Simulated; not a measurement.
# Ca4In8P8, a composed functional: a self-consistent calculation at fixed positions

Program: an electronic-structure code (development build), plane waves with its own PAW datasets. The cell is strained, with displaced atoms. It was generated, and needn't be a real material.

## Input

Lengths are in Å, energies in eV and positions fractional. Keys for the starting density, mixing and convergence are left out.

```yaml
crystal:
  lattice:
    - [6.022199, 3.294958, -0.047602]
    - [-2.111367, 3.475034, -0.04499]
    - [1.949764, 3.156883, 17.083098]
  atoms:
    - { symbol: Ca, position: [0.243671, 0.249113, 0.496929] }
    - { symbol: Ca, position: [0.741292, 0.763896, 0.494239] }
    - { symbol: Ca, position: [0.981121, 0.004295, 0.004711] }
    - { symbol: Ca, position: [0.495918, 0.490138, 0.00239] }
    - { symbol: In, position: [0.161103, 0.822952, 0.33769] }
    - { symbol: In, position: [0.659631, 0.317908, 0.332457] }
    - { symbol: In, position: [0.265348, 0.594797, 0.827941] }
    - { symbol: In, position: [0.748188, 0.059164, 0.833797] }
    - { symbol: In, position: [0.247722, 0.924899, 0.174652] }
    - { symbol: In, position: [0.752448, 0.413431, 0.168803] }
    - { symbol: In, position: [0.337439, 0.654966, 0.669186] }
    - { symbol: In, position: [0.825147, 0.143322, 0.67354] }
    - { symbol: P, position: [0.481295, 0.803907, 0.396781] }
    - { symbol: P, position: [0.938868, 0.308328, 0.396287] }
    - { symbol: P, position: [0.399167, 0.067886, 0.895417] }
    - { symbol: P, position: [0.875863, 0.500316, 0.903234] }
    - { symbol: P, position: [0.125106, 0.446939, 0.103275] }
    - { symbol: P, position: [0.608641, 0.962889, 0.10461] }
    - { symbol: P, position: [0.043607, 0.682477, 0.605469] }
    - { symbol: P, position: [0.539245, 0.177847, 0.598354] }
kpoints:
  mp_grid: { grid: [3, 5, 1], shift: [0.5, 0.5, 0.0] }
magnetization:
  spin_polarized: false
scf:
  occupations: { method: gaussian, width: 0.0182 }
  lower_state_search: "off"
hamiltonian:
  pseudopotentials: { kind: paw }
  xc: { exchange: { rpbe: 0.46, b88: 0.54 }, correlation: lyp }
basis:
  ecutwfc: 420
```

## Result

- Free energy: -58248.7431 eV per cell, -2912.4372 eV per atom (its zero depends on the PAW datasets)
- Energy extrapolated to zero smearing: -58248.7431 eV per cell
- Valence electrons: 184
- k-points at the start of the run: 8
- Spin: not polarised

Electrons near each atom are the smooth valence density's integral over a sphere (radii in Å: Ca 1.40, In 1.40, P 1.39). The spheres may overlap, only waves up to 11 Å⁻¹ are summed, and the values aren't ionic charges.

| Atom | Electrons |
|---|---|
| Ca 1 | 8.48 |
| Ca 2 | 8.56 |
| Ca 3 | 8.50 |
| Ca 4 | 8.53 |
| In 5 | 11.55 |
| In 6 | 11.70 |
| In 7 | 11.53 |
| In 8 | 11.64 |
| In 9 | 11.56 |
| In 10 | 11.57 |
| In 11 | 11.59 |
| In 12 | 11.53 |
| P 13 | 4.73 |
| P 14 | 4.74 |
| P 15 | 4.69 |
| P 16 | 4.63 |
| P 17 | 4.64 |
| P 18 | 4.69 |
| P 19 | 4.62 |
| P 20 | 4.63 |

Long-wave Fourier components of the smooth valence density, as the integral over the cell of the density times exp(-iG·r), in electrons:

| h k l | d, Å | Re | Im |
|---|---|---|---|
| 0 0 1 | 17.125 | -0.59 | -0.89 |
| 0 0 2 | 8.562 | -4.38 | 1.51 |
| 1 0 0 | 6.743 | -2.92 | 2.36 |
| 1 0 1 | 6.705 | 0.08 | -0.51 |
| 1 0 -1 | 5.917 | -0.23 | 2.96 |
| 1 0 2 | 5.841 | -1.07 | 0.38 |
| 0 0 3 | 5.708 | 0.16 | -3.70 |
| 1 0 -2 | 4.882 | 1.92 | 2.39 |
| 1 0 3 | 4.811 | 1.51 | 0.23 |
| 0 0 4 | 4.281 | -26.2 | 2.49 |
| 0 1 0 | 4.044 | 2.58 | -0.57 |
| 0 1 1 | 4.022 | -2.74 | -1.56 |
| 1 0 -3 | 4.011 | 0.38 | 1.98 |
| 1 0 4 | 3.956 | -0.74 | 0.60 |

This state isn't known to be the ground state.
